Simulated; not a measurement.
# MnGe6Mg, PBE: a self-consistent calculation at fixed positions

Program: an electronic-structure code (development build), plane waves with its own PAW datasets. The cell is a known structure type with other elements put in, then strained and with its atoms displaced. It was generated, and needn't be a real material.

## Input

Lengths are in Å, energies in eV and positions fractional. Keys for the starting density, mixing and convergence are left out.

```yaml
crystal:
  lattice:
    - [5.831719, -0.005511, 0.022028]
    - [-2.920632, 5.087378, -0.027629]
    - [0.022137, -3.406254, 5.047512]
  atoms:
    - { symbol: Mn, position: [0.993111, 0.008325, 0.021484] }
    - { symbol: Ge, position: [0.263078, 0.892337, 0.739782] }
    - { symbol: Ge, position: [0.874348, 0.119096, 0.760189] }
    - { symbol: Ge, position: [0.664422, 0.577524, 0.783167] }
    - { symbol: Ge, position: [0.704206, 0.079711, 0.238118] }
    - { symbol: Ge, position: [0.127172, 0.8893, 0.250688] }
    - { symbol: Ge, position: [0.327962, 0.502814, 0.267319] }
    - { symbol: Mg, position: [0.465371, 0.002663, 0.505105] }
kpoints:
  mp_grid: { grid: [4, 4, 4], shift: [0.0, 0.5, 0.0] }
magnetization:
  spin_polarized: false
scf:
  occupations: { method: fermi_dirac }
  lower_state_search: "off"
hamiltonian:
  pseudopotentials: { kind: paw }
  xc: pbe
basis:
  ecutwfc: 420
```

## Result

- Free energy: -31582.2397 eV per cell, -3947.7800 eV per atom (its zero depends on the PAW datasets)
- Energy extrapolated to zero smearing: -31582.1633 eV per cell
- Valence electrons: 109
- k-points at the start of the run: 32
- Spin: not polarised

Electrons near each atom are the smooth valence density's integral over a sphere (radii in Å: Mn 1.40, Ge 1.40, Mg 1.40). The spheres may overlap, only waves up to 11 Å⁻¹ are summed, and the values aren't ionic charges.

| Atom | Electrons |
|---|---|
| Mn 1 | 16.27 |
| Ge 2 | 13.05 |
| Ge 3 | 12.92 |
| Ge 4 | 13.38 |
| Ge 5 | 13.05 |
| Ge 6 | 13.12 |
| Ge 7 | 13.12 |
| Mg 8 | 10.73 |

Long-wave Fourier components of the smooth valence density, as its integral over the cell times exp(-iG·r), in electrons:

| h k l | d, Å | Re | Im |
|---|---|---|---|
| 0 0 1 | 5.036 | 6.35 | -1.71 |
| 0 1 -1 | 4.829 | 6.86 | 0.68 |
| 1 0 0 | 4.798 | 5.24 | -2.13 |
| 1 -1 0 | 4.786 | 4.82 | 3.42 |
| 1 -1 1 | 4.225 | 31.3 | 4.81 |
| 0 1 0 | 4.205 | 35.0 | 5.88 |
| 1 0 -1 | 4.195 | 33.3 | 7.47 |
| 0 1 -2 | 3.042 | 5.48 | 4.08 |
| 1 0 1 | 3.030 | 5.82 | 6.55 |
| 1 -1 -1 | 3.013 | 10.4 | 0.41 |
| 1 -2 1 | 2.933 | -4.61 | -2.72 |
| 1 1 -1 | 2.928 | -16.1 | 2.22 |
| 2 -1 0 | 2.916 | -1.43 | 4.82 |
| 1 -1 2 | 2.606 | 2.56 | -0.34 |

This state isn't known to be the ground state.
